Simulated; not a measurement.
# Pt4Al4Ca4, a composed functional: a self-consistent calculation at fixed positions

Program: an electronic-structure code (development build), plane waves with its own PAW datasets. The cell is strained, with displaced atoms. It was generated, and needn't be a real material.

## Input

Lengths are in Å, energies in eV and positions fractional. Keys for the starting density, mixing and convergence are left out.

```yaml
crystal:
  lattice:
    - [7.387152, -0.245744, 0.061224]
    - [-0.147118, 4.356703, -0.154159]
    - [0.066317, -0.278927, 7.643517]
  atoms:
    - { symbol: Pt, position: [0.780386, 0.258909, 0.383827] }
    - { symbol: Pt, position: [0.705159, 0.740371, 0.880714] }
    - { symbol: Pt, position: [0.29072, 0.218762, 0.104139] }
    - { symbol: Pt, position: [0.207919, 0.749787, 0.626855] }
    - { symbol: Al, position: [0.138096, 0.248958, 0.450495] }
    - { symbol: Al, position: [0.361576, 0.768162, 0.931511] }
    - { symbol: Al, position: [0.632468, 0.260373, 0.074643] }
    - { symbol: Al, position: [0.855179, 0.74802, 0.562681] }
    - { symbol: Ca, position: [0.482705, 0.750425, 0.323947] }
    - { symbol: Ca, position: [0.025018, 0.260001, 0.828952] }
    - { symbol: Ca, position: [0.970632, 0.7325, 0.179164] }
    - { symbol: Ca, position: [0.521711, 0.245306, 0.671122] }
kpoints:
  mp_grid: { grid: [3, 4, 3], shift: [0.5, 0.5, 0.5] }
magnetization:
  spin_polarized: false
scf:
  occupations: { method: fermi_dirac }
  lower_state_search: "off"
hamiltonian:
  pseudopotentials: { kind: paw }
  xc: { exchange: b88, correlation: lyp }
basis:
  ecutwfc: 420
```

## Result

- Free energy: -59662.0493 eV per cell, -4971.8374 eV per atom (its zero depends on the PAW datasets)
- Energy extrapolated to zero smearing: -59661.9431 eV per cell
- Valence electrons: 124
- k-points at the start of the run: 18
- Spin: not polarised

Electrons near each atom are the smooth valence density's integral over a sphere (radii in Å: Pt 1.40, Al 1.40, Ca 1.40). The spheres may overlap, only waves up to 11 Å⁻¹ are summed, and the values aren't ionic charges.

| Atom | Electrons |
|---|---|
| Pt 1 | 17.12 |
| Pt 2 | 17.08 |
| Pt 3 | 17.12 |
| Pt 4 | 17.11 |
| Al 5 | 2.14 |
| Al 6 | 2.35 |
| Al 7 | 2.22 |
| Al 8 | 2.22 |
| Ca 9 | 8.53 |
| Ca 10 | 8.56 |
| Ca 11 | 8.53 |
| Ca 12 | 8.56 |

Long-wave Fourier components of the smooth valence density, as its integral over the cell times exp(-iG·r), in electrons:

| h k l | d, Å | Re | Im |
|---|---|---|---|
| 0 0 1 | 7.628 | 1.03 | 1.80 |
| 1 0 0 | 7.374 | -1.59 | 0.65 |
| 1 0 1 | 5.338 | 1.42 | -1.53 |
| 1 0 -1 | 5.267 | -3.49 | -2.53 |
| 0 1 0 | 4.341 | 0.12 | 0.22 |
| 0 1 -1 | 3.894 | 14.5 | 1.00 |
| 1 -1 0 | 3.854 | -1.77 | -4.72 |
| 0 0 2 | 3.814 | -7.22 | 0.31 |
| 2 0 0 | 3.687 | -20.9 | -2.32 |
| 0 1 1 | 3.663 | -10.9 | -1.20 |
| 1 1 0 | 3.637 | -2.06 | -3.60 |
| 1 -1 1 | 3.541 | 32.2 | -0.11 |
| 1 0 2 | 3.406 | -42.8 | -1.66 |
| 1 0 -2 | 3.369 | 40.7 | -0.30 |

This state isn't known to be the ground state.
